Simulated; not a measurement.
# Li2S2Rb2CaF6Pd, r2SCAN: a self-consistent calculation at fixed positions

Program: an electronic-structure code (development build), plane waves with its own PAW datasets. The cell is a stack of two films. It was generated, and needn't be a real material.

## Input

Lengths are in Å, energies in eV and positions fractional. Keys for the starting density, mixing and convergence are left out.

```yaml
crystal:
  lattice:
    - [6.443746, -0.116609, 0.246635]
    - [-0.086456, 4.872578, 0.087271]
    - [0.344271, 0.16431, 8.618488]
  atoms:
    - { symbol: Li, position: [0.421826, 0.014555, 0.112124] }
    - { symbol: Li, position: [0.424339, 0.489727, 0.357056] }
    - { symbol: S, position: [0.63775, 0.014855, 0.352258] }
    - { symbol: S, position: [0.214253, 0.481233, 0.140127] }
    - { symbol: Rb, position: [0.109768, 0.945728, 0.391713] }
    - { symbol: Rb, position: [0.789653, 0.483975, 0.134901] }
    - { symbol: Ca, position: [0.676872, 0.880293, 0.637536] }
    - { symbol: F, position: [0.902681, 0.538324, 0.591618] }
    - { symbol: F, position: [0.207881, 0.511107, 0.854906] }
    - { symbol: F, position: [0.041583, 0.022038, 0.704166] }
    - { symbol: F, position: [0.456882, 0.244012, 0.725873] }
    - { symbol: F, position: [0.630727, 0.728583, 0.883617] }
    - { symbol: F, position: [0.392001, 0.717884, 0.612432] }
    - { symbol: Pd, position: [0.245612, 0.374798, 0.661339] }
kpoints:
  mp_grid: { grid: [3, 4, 2], shift: [0.5, 0.0, 0.0] }
magnetization:
  spin_polarized: false
scf:
  occupations: { method: fermi_dirac }
  lower_state_search: "off"
hamiltonian:
  pseudopotentials: { kind: paw }
  xc: r2scan
basis:
  ecutwfc: 500
```

## Result

- Free energy: -22448.8284 eV per cell, -1603.4877 eV per atom (its zero depends on the PAW datasets)
- Energy extrapolated to zero smearing: -22448.7817 eV per cell
- Valence electrons: 106
- k-points at the start of the run: 14
- Spin: not polarised

Electrons near each atom are the smooth valence density's integral over a sphere (radii in Å: Li 1.40, S 1.32, Rb 1.40, Ca 1.40, F 0.96, Pd 1.40). The spheres may overlap, only waves up to 11 Å⁻¹ are summed, and the values aren't ionic charges.

| Atom | Electrons |
|---|---|
| Li 1 | 2.41 |
| Li 2 | 2.62 |
| S 3 | 5.37 |
| S 4 | 5.20 |
| Rb 5 | 7.52 |
| Rb 6 | 7.54 |
| Ca 7 | 8.71 |
| F 8 | 6.67 |
| F 9 | 6.69 |
| F 10 | 6.66 |
| F 11 | 6.92 |
| F 12 | 6.70 |
| F 13 | 6.79 |
| Pd 14 | 18.36 |

Long-wave Fourier components of the smooth valence density, as its integral over the cell times exp(-iG·r), in electrons:

| h k l | d, Å | Re | Im |
|---|---|---|---|
| 0 0 1 | 8.594 | -19.6 | 29.2 |
| 1 0 0 | 6.425 | -4.98 | -14.6 |
| 1 0 1 | 5.353 | 10.7 | 1.99 |
| 1 0 -1 | 4.961 | -15.4 | 10.1 |
| 0 1 0 | 4.867 | -13.4 | 2.59 |
| 0 1 1 | 4.308 | -6.72 | -6.51 |
| 0 0 2 | 4.297 | -17.6 | -24.5 |
| 0 1 -1 | 4.166 | -10.5 | 7.17 |
| 1 -1 0 | 3.953 | 13.0 | 16.0 |
| 1 1 0 | 3.811 | -17.5 | 9.36 |
| 1 0 2 | 3.710 | -1.89 | 7.22 |
| 1 -1 1 | 3.615 | -19.7 | 13.1 |
| 1 1 1 | 3.588 | -10.9 | -17.0 |
| 1 -1 -1 | 3.568 | 11.6 | -17.8 |

This state isn't known to be the ground state.
